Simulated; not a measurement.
# Gd2Nb6, PBE +U: a self-consistent calculation at fixed positions

Program: an electronic-structure code (development build), plane waves with its own PAW datasets. The cell is a known structure type with other elements put in, at an estimated volume. It was generated, and needn't be a real material.

## Input

Lengths are in Å, energies in eV and positions fractional. Keys for the starting density, mixing and convergence are left out.

```yaml
crystal:
  lattice:
    - [4.52663482, 4.52663482, 0.0]
    - [4.52663482, -4.52663482, 0.0]
    - [0.0, 0.0, 4.52663482]
  atoms:
    - { symbol: Gd, position: [0.0, 0.0, 0.0], spin: 7.0 }
    - { symbol: Gd, position: [0.5, 0.5, 0.0], spin: -7.0 }
    - { symbol: Nb, position: [0.25, 0.75, 0.5], spin: 1.0 }
    - { symbol: Nb, position: [0.75, 0.25, 0.5], spin: -1.0 }
    - { symbol: Nb, position: [0.25, 0.25, 0.5], spin: 1.0 }
    - { symbol: Nb, position: [0.75, 0.75, 0.5], spin: -1.0 }
    - { symbol: Nb, position: [0.0, 0.5, 0.0], spin: 1.0 }
    - { symbol: Nb, position: [0.5, 0.0, 0.0], spin: -1.0 }
kpoints:
  mp_grid: { grid: [3, 3, 4], shift: [0.5, 0.5, 0.5] }
magnetization:
  spin_polarized: true
scf:
  occupations: { method: cold, width: 0.0101 }
hamiltonian:
  pseudopotentials: { kind: paw }
  xc: pbe
  hubbard: { projectors: atomic, sites: [{ species: Gd, l: f, u_eff: 5.81 }] }
basis:
  ecutwfc: 420
```

## Result

- Free energy: -45972.7503 eV per cell, -5746.5938 eV per atom (its zero depends on the PAW datasets)
- Energy extrapolated to zero smearing: -45972.7504 eV per cell
- Valence electrons: 114
- k-points at the start of the run: 8
- Spin: collinear
- Total spin moment of the cell: about -0.1 μB

Electrons near each atom are the smooth valence density's integral over a sphere (radii in Å: Gd 1.40, Nb 1.40). The spheres may overlap, only waves up to 11 Å⁻¹ are summed, and the values aren't ionic charges. The spin moments are the program's own, from other spheres that don't overlap.

| Atom | Electrons | Spin moment, μB |
|---|---|---|
| Gd 1 | 15.85 | 7.18 |
| Gd 2 | 15.85 | -7.19 |
| Nb 3 | 11.13 | 0.00 |
| Nb 4 | 11.13 | 0.00 |
| Nb 5 | 11.13 | 0.00 |
| Nb 6 | 11.13 | 0.00 |
| Nb 7 | 11.12 | -0.03 |
| Nb 8 | 11.12 | -0.03 |

Long-wave Fourier components of the smooth valence density, as its integral over the cell times exp(-iG·r), in electrons:

| h k l | d, Å | Re | Im |
|---|---|---|---|
| 0 0 1 | 4.527 | 8.30 | 0.00 |
| 1 1 0 | 4.527 | 8.33 | 0.00 |
| 1 -1 0 | 4.527 | 8.33 | 0.00 |
| 0 2 0 | 3.201 | 7.50 | 0.00 |
| 1 1 1 | 3.201 | 7.51 | 0.00 |
| 1 1 -1 | 3.201 | 7.51 | 0.00 |
| 1 -1 1 | 3.201 | 7.51 | 0.00 |
| 1 -1 -1 | 3.201 | 7.51 | 0.00 |
| 2 0 0 | 3.201 | 7.50 | 0.00 |
| 0 2 1 | 2.614 | 52.1 | 0.00 |
| 0 2 -1 | 2.614 | 52.1 | 0.00 |
| 2 0 1 | 2.614 | 52.1 | 0.00 |
| 2 0 -1 | 2.614 | 52.1 | 0.00 |
| 0 0 2 | 2.263 | 42.9 | 0.00 |

This state isn't known to be the ground state.
